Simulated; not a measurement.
# As2, r2SCAN: a self-consistent calculation at fixed positions

Program: an electronic-structure code (development build), plane waves with its own PAW datasets. The system is an isolated atom, molecule or cluster in a periodic box.

## Input

Lengths are in Å, energies in eV and positions fractional. Keys for the starting density, mixing and convergence are left out.

```yaml
crystal:
  lattice:
    - [11.688078, 0.0, 0.0]
    - [0.0, 12.079343, 0.0]
    - [0.0, 0.0, 10.46569]
  atoms:
    - { symbol: As, position: [0.57052034, 0.415494566, 0.534732831], spin: 2.0 }
    - { symbol: As, position: [0.42947966, 0.584505434, 0.465267169], spin: 0.0 }
kpoints:
  mp_grid: { grid: [1, 1, 1], shift: [0.0, 0.0, 0.0] }
magnetization:
  spin_polarized: true
scf:
  occupations: { method: fermi_dirac, width: 0.0127 }
hamiltonian:
  pseudopotentials: { kind: paw }
  xc: r2scan
basis:
  ecutwfc: 500
```

## Result

- Free energy: -9725.3617 eV per cell, -4862.6809 eV per atom (its zero depends on the PAW datasets)
- Energy extrapolated to zero smearing: -9725.3617 eV per cell
- Valence electrons: 30
- k-points at the start of the run: 1
- Spin: collinear
- Total spin moment of the cell: about 0.0 μB

Electrons near each atom are the smooth valence density's integral over a sphere (radii in Å: As 1.40). The spheres may overlap, only waves up to 11 Å⁻¹ are summed, and the values aren't ionic charges. The spin moments are the program's own, from other spheres that don't overlap.

| Atom | Electrons | Spin moment, μB |
|---|---|---|
| As 1 | 13.53 | 0.96 |
| As 2 | 13.53 | -0.96 |

Long-wave Fourier components of the smooth valence density, as its integral over the cell times exp(-iG·r), in electrons:

| h k l | d, Å | Re | Im |
|---|---|---|---|
| 0 1 0 | 12.079 | -25.1 | 0.00 |
| 1 0 0 | 11.688 | -26.2 | 0.00 |
| 0 0 1 | 10.466 | -28.1 | 0.00 |
| 1 1 0 | 8.400 | 28.0 | 0.00 |
| 1 -1 0 | 8.400 | 15.9 | 0.00 |
| 0 1 1 | 7.910 | 26.6 | 0.00 |
| 0 1 -1 | 7.910 | 20.5 | 0.00 |
| 1 0 1 | 7.797 | 22.0 | 0.00 |
| 1 0 -1 | 7.797 | 27.2 | 0.00 |
| 1 1 1 | 6.551 | -26.8 | 0.00 |
| 1 1 -1 | 6.551 | -25.8 | 0.00 |
| 1 -1 1 | 6.551 | -10.1 | 0.00 |
| 1 -1 -1 | 6.551 | -19.7 | 0.00 |
| 0 2 0 | 6.040 | 13.0 | 0.00 |

This state isn't known to be the ground state.
